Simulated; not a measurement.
# NaBiCs2Br6, LDA with spin-orbit coupling: a self-consistent calculation at fixed positions

Program: an electronic-structure code (development build), plane waves with its own PAW datasets. The cell is a known structure type with other elements put in, then strained and with its atoms displaced. It was generated, and needn't be a real material.

## Input

Lengths are in Å, energies in eV and positions fractional. Keys for the starting density, mixing and convergence are left out.

```yaml
crystal:
  lattice:
    - [0.002441, 5.486585, 5.490312]
    - [5.485349, 0.003394, 5.489359]
    - [5.484931, 5.485215, 0.003811]
  atoms:
    - { symbol: Na, position: [0.00672, 0.028543, 0.000379] }
    - { symbol: Bi, position: [0.56131, 0.467298, 0.497573] }
    - { symbol: Cs, position: [0.226693, 0.274212, 0.260843] }
    - { symbol: Cs, position: [0.784262, 0.743683, 0.706529] }
    - { symbol: Br, position: [0.766643, 0.253139, 0.243101] }
    - { symbol: Br, position: [0.274674, 0.748465, 0.203886] }
    - { symbol: Br, position: [0.295941, 0.75771, 0.747305] }
    - { symbol: Br, position: [0.768102, 0.253723, 0.768995] }
    - { symbol: Br, position: [0.209999, 0.289054, 0.75447] }
    - { symbol: Br, position: [0.761983, 0.691688, 0.296139] }
kpoints:
  mp_grid: { grid: [3, 3, 3], shift: [0.5, 0.5, 0.5] }
magnetization:
  noncollinear: true
  spin_orbit: true
scf:
  occupations: { method: fermi_dirac, width: 0.0471 }
hamiltonian:
  pseudopotentials: { kind: paw_fr }
  xc: lda
basis:
  ecutwfc: 420
```

## Result

- Free energy: -40786.8748 eV per cell, -4078.6875 eV per atom (its zero depends on the PAW datasets)
- Energy extrapolated to zero smearing: -40786.8748 eV per cell
- Valence electrons: 84
- k-points at the start of the run: 14
- Spin: spinor wavefunctions, with every site's spin moment under 0.01 μB

Electrons near each atom are the smooth valence density's integral over a sphere (radii in Å: Na 1.40, Bi 1.40, Cs 1.40, Br 1.40). The spheres may overlap, only waves up to 11 Å⁻¹ are summed, and the values aren't ionic charges.

| Atom | Electrons |
|---|---|
| Na 1 | 8.56 |
| Bi 2 | 12.94 |
| Cs 3 | 6.66 |
| Cs 4 | 6.67 |
| Br 5 | 6.15 |
| Br 6 | 6.06 |
| Br 7 | 6.06 |
| Br 8 | 6.13 |
| Br 9 | 6.11 |
| Br 10 | 6.27 |

Long-wave Fourier components of the smooth valence density, as its integral over the cell times exp(-iG·r), in electrons:

| h k l | d, Å | Re | Im |
|---|---|---|---|
| 1 1 1 | 6.338 | 0.29 | -0.34 |
| 1 0 0 | 6.334 | -0.46 | 4.27 |
| 0 1 0 | 6.332 | -9.07 | -4.07 |
| 0 0 1 | 6.332 | -5.63 | 0.18 |
| 1 1 0 | 5.488 | 17.8 | -8.39 |
| 1 0 1 | 5.484 | 16.9 | -7.49 |
| 0 1 1 | 5.484 | 17.8 | 0.41 |
| 2 1 1 | 3.881 | 15.5 | -9.51 |
| 1 2 1 | 3.880 | 17.4 | -1.83 |
| 1 1 2 | 3.878 | 17.6 | -2.30 |
| 1 0 -1 | 3.878 | 16.4 | -7.21 |
| 0 1 -1 | 3.877 | 18.4 | -2.27 |
| 1 -1 0 | 3.877 | 14.9 | -1.62 |
| 2 2 1 | 3.310 | 1.82 | -0.83 |

This state isn't known to be the ground state.
